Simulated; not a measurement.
# NaPd2F6, r2SCAN: a self-consistent calculation at fixed positions

Program: an electronic-structure code (development build), plane waves with its own PAW datasets. The cell is a crystal's, with a point defect. It was generated, and needn't be a real material.

## Input

Lengths are in Å, energies in eV and positions fractional. Keys for the starting density, mixing and convergence are left out.

```yaml
crystal:
  lattice:
    - [3.215715, 0.010701, 0.093812]
    - [1.59045, -4.891558, 0.06048]
    - [-0.223001, 0.019835, -7.402133]
  atoms:
    - { symbol: Na, position: [0.760234, 0.499531, 0.779369] }
    - { symbol: Pd, position: [0.029095, 0.979877, 0.015035] }
    - { symbol: Pd, position: [0.949003, 0.016564, 0.497472] }
    - { symbol: F, position: [0.145741, 0.808256, 0.758267] }
    - { symbol: F, position: [0.894714, 0.162116, 0.258821] }
    - { symbol: F, position: [0.631278, 0.739851, 0.062417] }
    - { symbol: F, position: [0.363725, 0.23153, 0.547504] }
    - { symbol: F, position: [0.369068, 0.247699, 0.955847] }
    - { symbol: F, position: [0.647601, 0.760052, 0.437106] }
kpoints:
  mp_grid: { grid: [6, 4, 3], shift: [0.5, 0.5, 0.5] }
magnetization:
  spin_polarized: false
scf:
  occupations: { method: fermi_dirac }
  lower_state_search: "off"
hamiltonian:
  pseudopotentials: { kind: paw }
  xc: r2scan
total_charge: -1
basis:
  ecutwfc: 500
```

## Result

- Free energy: -20308.2220 eV per cell, -2256.4691 eV per atom (its zero depends on the PAW datasets)
- Energy extrapolated to zero smearing: -20308.1437 eV per cell
- Valence electrons: 88
- k-points at the start of the run: 36
- Spin: not polarised

Electrons near each atom are the smooth valence density's integral over a sphere (radii in Å: Na 1.40, Pd 1.40, F 0.96). The spheres may overlap, only waves up to 11 Å⁻¹ are summed, and the values aren't ionic charges.

| Atom | Electrons |
|---|---|
| Na 1 | 8.43 |
| Pd 2 | 17.58 |
| Pd 3 | 17.93 |
| F 4 | 6.78 |
| F 5 | 6.78 |
| F 6 | 6.78 |
| F 7 | 6.82 |
| F 8 | 6.76 |
| F 9 | 6.77 |

Long-wave Fourier components of the smooth valence density, as its integral over the cell times exp(-iG·r), in electrons:

| h k l | d, Å | Re | Im |
|---|---|---|---|
| 0 0 1 | 7.392 | 1.52 | 4.94 |
| 0 1 0 | 4.897 | 28.4 | 0.91 |
| 0 1 -1 | 4.093 | -0.19 | 13.1 |
| 0 1 1 | 4.072 | -5.43 | -5.80 |
| 0 0 2 | 3.696 | 26.1 | 1.65 |
| 1 0 0 | 3.058 | 16.4 | 7.47 |
| 1 1 0 | 3.045 | 16.1 | -5.39 |
| 0 1 -2 | 2.958 | 24.4 | 1.83 |
| 0 1 2 | 2.942 | 24.5 | -5.12 |
| 1 0 -1 | 2.882 | -6.61 | -3.86 |
| 1 1 -1 | 2.875 | 2.75 | -3.61 |
| 1 0 1 | 2.773 | 6.08 | -5.92 |
| 1 1 1 | 2.760 | -0.26 | -4.90 |
| 0 0 3 | 2.464 | -3.25 | -9.86 |

This state isn't known to be the ground state.
